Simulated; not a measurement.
# O6Pb2Ti2, r2SCAN +U: a self-consistent calculation at fixed positions

Program: an electronic-structure code (development build), plane waves with its own PAW datasets. The cell matches entry 1521255 of the Crystallography Open Database, at 1.000 times its volume per atom.

## Input

Lengths are in Å, energies in eV and positions fractional. Keys for the starting density, mixing and convergence are left out.

```yaml
crystal:
  lattice:
    - [3.9039, 0.0, 0.0]
    - [0.0, 7.8078, 0.0]
    - [0.0, 0.0, 4.1348]
  atoms:
    - { symbol: O, position: [0.5, 0.0, 0.613] }
    - { symbol: O, position: [0.5, 0.5, 0.613] }
    - { symbol: O, position: [0.0, 0.25, 0.613] }
    - { symbol: O, position: [0.0, 0.75, 0.613] }
    - { symbol: O, position: [0.5, 0.25, 0.1339] }
    - { symbol: O, position: [0.5, 0.75, 0.1339] }
    - { symbol: Pb, position: [0.0, 0.0, 0.0] }
    - { symbol: Pb, position: [0.0, 0.5, 0.0] }
    - { symbol: Ti, position: [0.5, 0.25, 0.5281] }
    - { symbol: Ti, position: [0.5, 0.75, 0.5281] }
kpoints:
  mp_grid: { grid: [5, 3, 4], shift: [0.0, 0.5, 0.0] }
magnetization:
  spin_polarized: true
scf:
  occupations: { method: gaussian, width: 0.0235 }
hamiltonian:
  pseudopotentials: { kind: paw }
  xc: r2scan
  hubbard:
    projectors: all-electron-ortho-atomic
    sites: [{ species: Ti, l: d, u: 4.82, j: 0.42 }]
    double_counting: amf
basis:
  ecutwfc: 500
```

## Result

- Free energy: -32271.4159 eV per cell, -3227.1416 eV per atom (its zero depends on the PAW datasets)
- Energy extrapolated to zero smearing: -32271.4159 eV per cell
- Valence electrons: 88
- k-points at the start of the run: 18
- Spin: collinear, with every site's spin moment under 0.01 μB

Electrons near each atom are the smooth valence density's integral over a sphere (radii in Å: O 0.95, Pb 1.40, Ti 1.40). The spheres may overlap, only waves up to 11 Å⁻¹ are summed, and the values aren't ionic charges.

| Atom | Electrons |
|---|---|
| O 1 | 5.75 |
| O 2 | 5.75 |
| O 3 | 5.75 |
| O 4 | 5.75 |
| O 5 | 5.84 |
| O 6 | 5.84 |
| Pb 7 | 11.82 |
| Pb 8 | 11.82 |
| Ti 9 | 12.49 |
| Ti 10 | 12.49 |

Long-wave Fourier components of the smooth valence density, as its integral over the cell times exp(-iG·r), in electrons:

| h k l | d, Å | Re | Im |
|---|---|---|---|
| 0 0 1 | 4.135 | -7.04 | 8.84 |
| 0 2 0 | 3.904 | -8.66 | 0.00 |
| 1 0 0 | 3.904 | -8.66 | 0.00 |
| 0 2 1 | 2.839 | 21.8 | 4.05 |
| 0 2 -1 | 2.839 | 21.8 | -4.05 |
| 1 0 1 | 2.839 | 21.8 | 4.05 |
| 1 0 -1 | 2.839 | 21.8 | -4.05 |
| 1 2 0 | 2.760 | 18.5 | 0.00 |
| 1 -2 0 | 2.760 | 18.5 | 0.00 |
| 1 2 1 | 2.296 | 15.5 | -13.0 |
| 1 2 -1 | 2.296 | 15.5 | 13.0 |
| 1 -2 1 | 2.296 | 15.5 | -13.0 |
| 1 -2 -1 | 2.296 | 15.5 | 13.0 |
| 0 0 2 | 2.067 | 19.5 | -22.5 |

This state isn't known to be the ground state.
